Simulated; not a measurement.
# Be3Te5, PBE: a self-consistent calculation at fixed positions

Program: an electronic-structure code (development build), plane waves with its own PAW datasets. The cell is a crystal's, with a point defect. It was generated, and needn't be a real material.

## Input

Lengths are in Å, energies in eV and positions fractional. Keys for the starting density, mixing and convergence are left out.

```yaml
crystal:
  lattice:
    - [6.62694, -0.052688, -0.088898]
    - [-3.359099, 5.496578, -0.113007]
    - [-0.098322, -0.201089, 7.077067]
  atoms:
    - { symbol: Be, position: [0.487634, 0.020465, 0.334345] }
    - { symbol: Be, position: [0.013163, 0.480897, 0.66511] }
    - { symbol: Be, position: [0.547252, 0.530032, 0.012753] }
    - { symbol: Te, position: [0.425242, 0.267708, 0.194142] }
    - { symbol: Te, position: [0.727829, 0.155401, 0.550757] }
    - { symbol: Te, position: [0.851287, 0.598187, 0.864183] }
    - { symbol: Te, position: [0.277447, 0.455149, 0.78433] }
    - { symbol: Te, position: [0.594745, 0.859088, 0.117629] }
kpoints:
  mp_grid: { grid: [3, 4, 3], shift: [0.0, 0.5, 0.5] }
magnetization:
  spin_polarized: false
scf:
  occupations: { method: fermi_dirac }
  lower_state_search: "off"
hamiltonian:
  pseudopotentials: { kind: paw }
  xc: pbe
basis:
  ecutwfc: 420
```

## Result

- Free energy: -35171.2337 eV per cell, -4396.4042 eV per atom (its zero depends on the PAW datasets)
- Energy extrapolated to zero smearing: -35171.1506 eV per cell
- Valence electrons: 86
- k-points at the start of the run: 18
- Spin: not polarised

Electrons near each atom are the smooth valence density's integral over a sphere (radii in Å: Be 1.31, Te 1.40). The spheres may overlap, only waves up to 11 Å⁻¹ are summed, and the values aren't ionic charges.

| Atom | Electrons |
|---|---|
| Be 1 | 2.81 |
| Be 2 | 2.88 |
| Be 3 | 3.31 |
| Te 4 | 14.39 |
| Te 5 | 14.40 |
| Te 6 | 14.28 |
| Te 7 | 14.30 |
| Te 8 | 14.27 |

Long-wave Fourier components of the smooth valence density, as its integral over the cell times exp(-iG·r), in electrons:

| h k l | d, Å | Re | Im |
|---|---|---|---|
| 0 0 1 | 7.066 | 14.4 | 6.03 |
| 1 -1 0 | 5.709 | -1.53 | 6.56 |
| 1 0 0 | 5.621 | -20.6 | 12.6 |
| 0 1 0 | 5.463 | -10.6 | -10.2 |
| 1 0 -1 | 4.518 | -6.40 | -26.3 |
| 1 -1 1 | 4.454 | 10.1 | -9.54 |
| 0 1 -1 | 4.447 | -7.48 | 39.3 |
| 1 -1 -1 | 4.428 | 20.1 | -1.43 |
| 1 0 1 | 4.289 | -6.20 | 17.5 |
| 0 1 1 | 4.207 | -14.9 | -5.62 |
| 0 0 2 | 3.533 | -9.82 | -9.06 |
| 2 -1 0 | 3.312 | -1.26 | -25.1 |
| 1 -2 0 | 3.215 | -6.80 | 8.59 |
| 1 1 0 | 3.168 | -16.7 | 19.3 |

This state isn't known to be the ground state.
